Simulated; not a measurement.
# CO4, a composed functional: a self-consistent calculation at fixed positions

Program: an electronic-structure code (development build), plane waves with its own PAW datasets. The system is an isolated atom, molecule or cluster in a periodic box.

## Input

Lengths are in Å, energies in eV and positions fractional. Keys for the starting density, mixing and convergence are left out.

```yaml
crystal:
  lattice:
    - [11.261894, 0.0, 0.0]
    - [0.0, 11.261894, 0.0]
    - [0.0, 0.0, 11.261894]
  atoms:
    - { symbol: C, position: [0.5, 0.5, 0.5] }
    - { symbol: O, position: [0.560371112, 0.560371112, 0.560371112] }
    - { symbol: O, position: [0.560371112, 0.439628888, 0.439628888] }
    - { symbol: O, position: [0.439628888, 0.560371112, 0.439628888] }
    - { symbol: O, position: [0.439628888, 0.439628888, 0.560371112] }
kpoints:
  mp_grid: { grid: [1, 1, 1], shift: [0, 0, 0] }
magnetization:
  spin_polarized: false
scf:
  occupations: { method: fermi_dirac }
hamiltonian:
  pseudopotentials: { kind: paw }
  xc:
    exchange: pbe
    correlation: pbe
    exx: { coeff: 0.431, omega: 0.117 }
basis:
  ecutwfc: 420
```

## Result

- Free energy: -2500.6984 eV per cell, -500.1397 eV per atom (its zero depends on the PAW datasets)
- Valence electrons: 28
- Spin: not polarised

Electrons near each atom are the smooth valence density's integral over a sphere (radii in Å: C 1.06, O 0.95). The spheres may overlap, only waves up to 11 Å⁻¹ are summed, and the values aren't ionic charges.

| Atom | Electrons |
|---|---|
| C 1 | 9.01 |
| O 2 | 5.91 |
| O 3 | 5.91 |
| O 4 | 5.91 |
| O 5 | 5.91 |

Long-wave Fourier components of the smooth valence density, as its integral over the cell times exp(-iG·r), in electrons:

| h k l | d, Å | Re | Im |
|---|---|---|---|
| 0 0 1 | 11.262 | -25.5 | 0.00 |
| 0 1 0 | 11.262 | -25.5 | 0.00 |
| 1 0 0 | 11.262 | -25.5 | 0.00 |
| 0 1 1 | 7.963 | 23.3 | 0.00 |
| 0 1 -1 | 7.963 | 23.3 | 0.00 |
| 1 0 1 | 7.963 | 23.3 | 0.00 |
| 1 0 -1 | 7.963 | 23.3 | 0.00 |
| 1 1 0 | 7.963 | 23.3 | 0.00 |
| 1 -1 0 | 7.963 | 23.3 | 0.00 |
| 1 1 1 | 6.502 | -21.2 | -1.17 |
| 1 1 -1 | 6.502 | -21.2 | 1.17 |
| 1 -1 1 | 6.502 | -21.2 | 1.17 |
| 1 -1 -1 | 6.502 | -21.2 | -1.17 |
| 0 0 2 | 5.631 | 19.0 | 0.00 |

This state isn't known to be the ground state.
